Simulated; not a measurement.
# Cs2Ni2Cl6, r2SCAN: a self-consistent calculation at fixed positions

Program: an electronic-structure code (development build), plane waves with its own PAW datasets. The cell is strained, with displaced atoms. It was generated, and needn't be a real material.

## Input

Lengths are in Å, energies in eV and positions fractional. Keys for the starting density, mixing and convergence are left out.

```yaml
crystal:
  lattice:
    - [3.477893, 6.018684, 0.038829]
    - [-3.66052, 6.124123, 0.070588]
    - [-0.02636, 0.052434, 5.936972]
  atoms:
    - { symbol: Cs, position: [0.369952, 0.346153, 0.712154] }
    - { symbol: Cs, position: [0.677204, 0.648682, 0.313234] }
    - { symbol: Ni, position: [0.011896, 0.967616, 0.999479] }
    - { symbol: Ni, position: [0.95029, 0.039864, 0.492162] }
    - { symbol: Cl, position: [0.145323, 0.154484, 0.283898] }
    - { symbol: Cl, position: [0.862447, 0.284485, 0.745345] }
    - { symbol: Cl, position: [0.69878, 0.159111, 0.273737] }
    - { symbol: Cl, position: [0.839474, 0.859146, 0.736657] }
    - { symbol: Cl, position: [0.164288, 0.678374, 0.161806] }
    - { symbol: Cl, position: [0.292269, 0.867316, 0.757346] }
kpoints:
  mp_grid: { grid: [3, 3, 3], shift: [0.0, 0.5, 0.5] }
magnetization:
  spin_polarized: false
scf:
  occupations: { method: fermi_dirac }
  lower_state_search: "off"
hamiltonian:
  pseudopotentials: { kind: paw }
  xc: r2scan
basis:
  ecutwfc: 500
```

## Result

- Free energy: -29575.6107 eV per cell, -2957.5611 eV per atom (its zero depends on the PAW datasets)
- Energy extrapolated to zero smearing: -29575.4342 eV per cell
- Valence electrons: 96
- k-points at the start of the run: 14
- Spin: not polarised

Electrons near each atom are the smooth valence density's integral over a sphere (radii in Å: Cs 1.40, Ni 1.38, Cl 1.28). The spheres may overlap, only waves up to 11 Å⁻¹ are summed, and the values aren't ionic charges.

| Atom | Electrons |
|---|---|
| Cs 1 | 6.70 |
| Cs 2 | 6.68 |
| Ni 3 | 17.80 |
| Ni 4 | 18.04 |
| Cl 5 | 6.26 |
| Cl 6 | 6.34 |
| Cl 7 | 6.43 |
| Cl 8 | 6.29 |
| Cl 9 | 6.38 |
| Cl 10 | 6.27 |

Long-wave Fourier components of the smooth valence density, as its integral over the cell times exp(-iG·r), in electrons:

| h k l | d, Å | Re | Im |
|---|---|---|---|
| 0 1 0 | 6.233 | 35.1 | -2.26 |
| 1 0 0 | 6.073 | 35.1 | 4.53 |
| 1 1 0 | 6.069 | 38.5 | 3.52 |
| 0 0 1 | 5.936 | -3.44 | 0.65 |
| 0 1 1 | 4.334 | 0.27 | 11.4 |
| 1 1 1 | 4.282 | -0.04 | 4.33 |
| 0 1 -1 | 4.264 | -0.77 | 9.09 |
| 1 0 1 | 4.248 | 4.78 | -10.6 |
| 1 0 -1 | 4.242 | 1.09 | -8.55 |
| 1 1 -1 | 4.207 | 5.04 | 3.15 |
| 1 -1 0 | 3.568 | 26.4 | 3.98 |
| 1 2 0 | 3.565 | 27.6 | -0.97 |
| 2 1 0 | 3.475 | 27.2 | 3.36 |
| 0 2 0 | 3.116 | 12.9 | -2.09 |

This state isn't known to be the ground state.
